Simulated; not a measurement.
# La2Si4Br2, a composed functional: a self-consistent calculation at fixed positions

Program: an electronic-structure code (development build), plane waves with its own PAW datasets. The cell is a known structure type with other elements put in, then strained and with its atoms displaced. It was generated, and needn't be a real material.

## Input

Lengths are in Å, energies in eV and positions fractional. Keys for the starting density, mixing and convergence are left out.

```yaml
crystal:
  lattice:
    - [2.305937, 3.815554, -0.058557]
    - [-2.365292, 3.849823, -0.021396]
    - [-0.10129, -0.12582, 12.313239]
  atoms:
    - { symbol: La, position: [0.011133, 0.982488, 0.187487] }
    - { symbol: La, position: [0.984179, 0.019687, 0.812563] }
    - { symbol: Si, position: [0.351164, 0.327524, 0.991777] }
    - { symbol: Si, position: [0.66752, 0.659368, 0.006822] }
    - { symbol: Si, position: [0.344402, 0.330946, 0.355433] }
    - { symbol: Si, position: [0.642843, 0.668206, 0.64017] }
    - { symbol: Br, position: [0.326344, 0.340985, 0.580322] }
    - { symbol: Br, position: [0.678804, 0.657548, 0.414374] }
kpoints:
  mp_grid: { grid: [5, 5, 2], shift: [0.0, 0.0, 0.5] }
magnetization:
  spin_polarized: false
scf:
  occupations: { method: fermi_dirac, width: 0.0256 }
  lower_state_search: "off"
hamiltonian:
  pseudopotentials: { kind: paw }
  xc: { exchange: r2scan, correlation: pbesol }
basis:
  ecutwfc: 500
```

## Result

- Free energy: -20711.6218 eV per cell, -2588.9527 eV per atom (its zero depends on the PAW datasets)
- Energy extrapolated to zero smearing: -20711.6143 eV per cell
- Valence electrons: 52
- k-points at the start of the run: 25
- Spin: not polarised

Electrons near each atom are the smooth valence density's integral over a sphere (radii in Å: La 1.40, Si 1.40, Br 1.40). The spheres may overlap, only waves up to 11 Å⁻¹ are summed, and the values aren't ionic charges.

| Atom | Electrons |
|---|---|
| La 1 | 8.09 |
| La 2 | 8.08 |
| Si 3 | 3.12 |
| Si 4 | 3.12 |
| Si 5 | 3.00 |
| Si 6 | 3.00 |
| Br 7 | 6.12 |
| Br 8 | 6.12 |

Long-wave Fourier components of the smooth valence density, as its integral over the cell times exp(-iG·r), in electrons:

| h k l | d, Å | Re | Im |
|---|---|---|---|
| 0 0 1 | 12.310 | -0.86 | -0.23 |
| 0 0 2 | 6.155 | -1.27 | 0.21 |
| 0 0 3 | 4.103 | -3.72 | 0.21 |
| 0 1 0 | 4.016 | 3.05 | -0.19 |
| 1 0 0 | 3.961 | 3.30 | 0.25 |
| 1 1 0 | 3.832 | 3.77 | 0.08 |
| 0 1 1 | 3.821 | 9.44 | -0.01 |
| 0 1 -1 | 3.814 | 4.94 | -0.14 |
| 1 0 -1 | 3.798 | 5.97 | 0.34 |
| 1 0 1 | 3.744 | 7.07 | 0.10 |
| 1 1 -1 | 3.680 | 7.32 | -0.16 |
| 1 1 1 | 3.637 | 5.95 | 0.25 |
| 1 0 -2 | 3.369 | -5.78 | -0.14 |
| 0 1 2 | 3.368 | -11.0 | -0.19 |

This state isn't known to be the ground state.
